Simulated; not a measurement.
# O2, r2SCAN: a self-consistent calculation at fixed positions

Program: an electronic-structure code (development build), plane waves with its own PAW datasets. The system is an isolated atom, molecule or cluster in a periodic box.

## Input

Lengths are in Å, energies in eV and positions fractional. Keys for the starting density, mixing and convergence are left out.

```yaml
crystal:
  lattice:
    - [11.846159, 0.0, 0.0]
    - [0.0, 11.846159, 0.0]
    - [0.0, 0.0, 11.846159]
  atoms:
    - { symbol: O, position: [0.5, 0.5, 0.453540271], spin: 1.0 }
    - { symbol: O, position: [0.5, 0.5, 0.546459729], spin: 1.0 }
kpoints:
  mp_grid: { grid: [1, 1, 1], shift: [0.0, 0.0, 0.0] }
magnetization:
  spin_polarized: true
scf:
  occupations: { method: gaussian, width: 0.0235 }
hamiltonian:
  pseudopotentials: { kind: paw }
  xc: r2scan
basis:
  ecutwfc: 500
```

## Result

- Free energy: -1131.4240 eV per cell, -565.7120 eV per atom (its zero depends on the PAW datasets)
- Energy extrapolated to zero smearing: -1131.4240 eV per cell
- Valence electrons: 12
- k-points at the start of the run: 1
- Spin: collinear
- Total spin moment of the cell: about 2.0 μB

Electrons near each atom are the smooth valence density's integral over a sphere (radii in Å: O 0.95). The spheres may overlap, only waves up to 11 Å⁻¹ are summed, and the values aren't ionic charges. The spin moments are the program's own, from other spheres that don't overlap.

| Atom | Electrons | Spin moment, μB |
|---|---|---|
| O 1 | 6.32 | 0.49 |
| O 2 | 6.32 | 0.49 |

Long-wave Fourier components of the smooth valence density, as its integral over the cell times exp(-iG·r), in electrons:

| h k l | d, Å | Re | Im |
|---|---|---|---|
| 0 0 1 | 11.846 | -11.2 | 0.00 |
| 0 1 0 | 11.846 | -11.7 | 0.00 |
| 1 0 0 | 11.846 | -11.7 | 0.00 |
| 0 1 1 | 8.377 | 10.9 | 0.00 |
| 0 1 -1 | 8.377 | 10.9 | 0.00 |
| 1 0 1 | 8.377 | 10.9 | 0.00 |
| 1 0 -1 | 8.377 | 10.9 | 0.00 |
| 1 1 0 | 8.377 | 11.4 | 0.00 |
| 1 -1 0 | 8.377 | 11.4 | 0.00 |
| 1 1 1 | 6.839 | -10.7 | 0.00 |
| 1 1 -1 | 6.839 | -10.7 | 0.00 |
| 1 -1 1 | 6.839 | -10.7 | 0.00 |
| 1 -1 -1 | 6.839 | -10.7 | 0.00 |
| 0 0 2 | 5.923 | 9.03 | 0.00 |

This state isn't known to be the ground state.
